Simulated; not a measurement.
# KCrF6Cs2, PBE: a self-consistent calculation at fixed positions

Program: an electronic-structure code (development build), plane waves with its own PAW datasets. The cell matches entry 1532263 of the Crystallography Open Database, at 1.000 times its volume per atom.

## Input

Lengths are in Å, energies in eV and positions fractional. Keys for the starting density, mixing and convergence are left out.

```yaml
crystal:
  lattice:
    - [0.0, 4.50253, 4.50253]
    - [4.50253, 0.0, 4.50253]
    - [4.50253, 4.50253, 0.0]
  atoms:
    - { symbol: K, position: [0.5, 0.5, 0.5] }
    - { symbol: Cr, position: [0.0, 0.0, 0.0] }
    - { symbol: F, position: [0.785, 0.215, 0.215] }
    - { symbol: F, position: [0.215, 0.785, 0.215] }
    - { symbol: F, position: [0.215, 0.785, 0.785] }
    - { symbol: F, position: [0.785, 0.215, 0.785] }
    - { symbol: F, position: [0.215, 0.215, 0.785] }
    - { symbol: F, position: [0.785, 0.785, 0.215] }
    - { symbol: Cs, position: [0.25, 0.25, 0.25] }
    - { symbol: Cs, position: [0.75, 0.75, 0.75] }
kpoints:
  mp_grid: { grid: [4, 4, 4], shift: [0.0, 0.0, 0.0] }
magnetization:
  spin_polarized: false
scf:
  occupations: { method: fermi_dirac }
  lower_state_search: "off"
hamiltonian:
  pseudopotentials: { kind: paw }
  xc: pbe
basis:
  ecutwfc: 420
```

## Result

- Free energy: -21117.0141 eV per cell, -2111.7014 eV per atom (its zero depends on the PAW datasets)
- Energy extrapolated to zero smearing: -21116.8080 eV per cell
- Valence electrons: 83
- k-points at the start of the run: 8
- Spin: not polarised

Electrons near each atom are the smooth valence density's integral over a sphere (radii in Å: K 1.40, Cr 1.40, F 0.96, Cs 1.40). The spheres may overlap, only waves up to 11 Å⁻¹ are summed, and the values aren't ionic charges.

| Atom | Electrons |
|---|---|
| K 1 | 7.90 |
| Cr 2 | 14.15 |
| F 3 | 6.71 |
| F 4 | 6.71 |
| F 5 | 6.71 |
| F 6 | 6.71 |
| F 7 | 6.71 |
| F 8 | 6.71 |
| Cs 9 | 6.70 |
| Cs 10 | 6.70 |

Long-wave Fourier components of the smooth valence density, as its integral over the cell times exp(-iG·r), in electrons:

| h k l | d, Å | Re | Im |
|---|---|---|---|
| 0 0 1 | 5.199 | 13.3 | 0.00 |
| 0 1 0 | 5.199 | 13.3 | 0.00 |
| 1 0 0 | 5.199 | 13.3 | 0.00 |
| 1 1 1 | 5.199 | 13.3 | 0.00 |
| 0 1 1 | 4.503 | 21.3 | 0.00 |
| 1 0 1 | 4.503 | 21.3 | 0.00 |
| 1 1 0 | 4.503 | 21.3 | 0.00 |
| 0 1 -1 | 3.184 | 12.4 | 0.00 |
| 1 0 -1 | 3.184 | 12.4 | 0.00 |
| 1 1 2 | 3.184 | 12.4 | 0.00 |
| 1 -1 0 | 3.184 | 12.4 | 0.00 |
| 1 2 1 | 3.184 | 12.4 | 0.00 |
| 2 1 1 | 3.184 | 12.4 | 0.00 |
| 1 1 -1 | 2.715 | 2.19 | 0.00 |

This state isn't known to be the ground state.
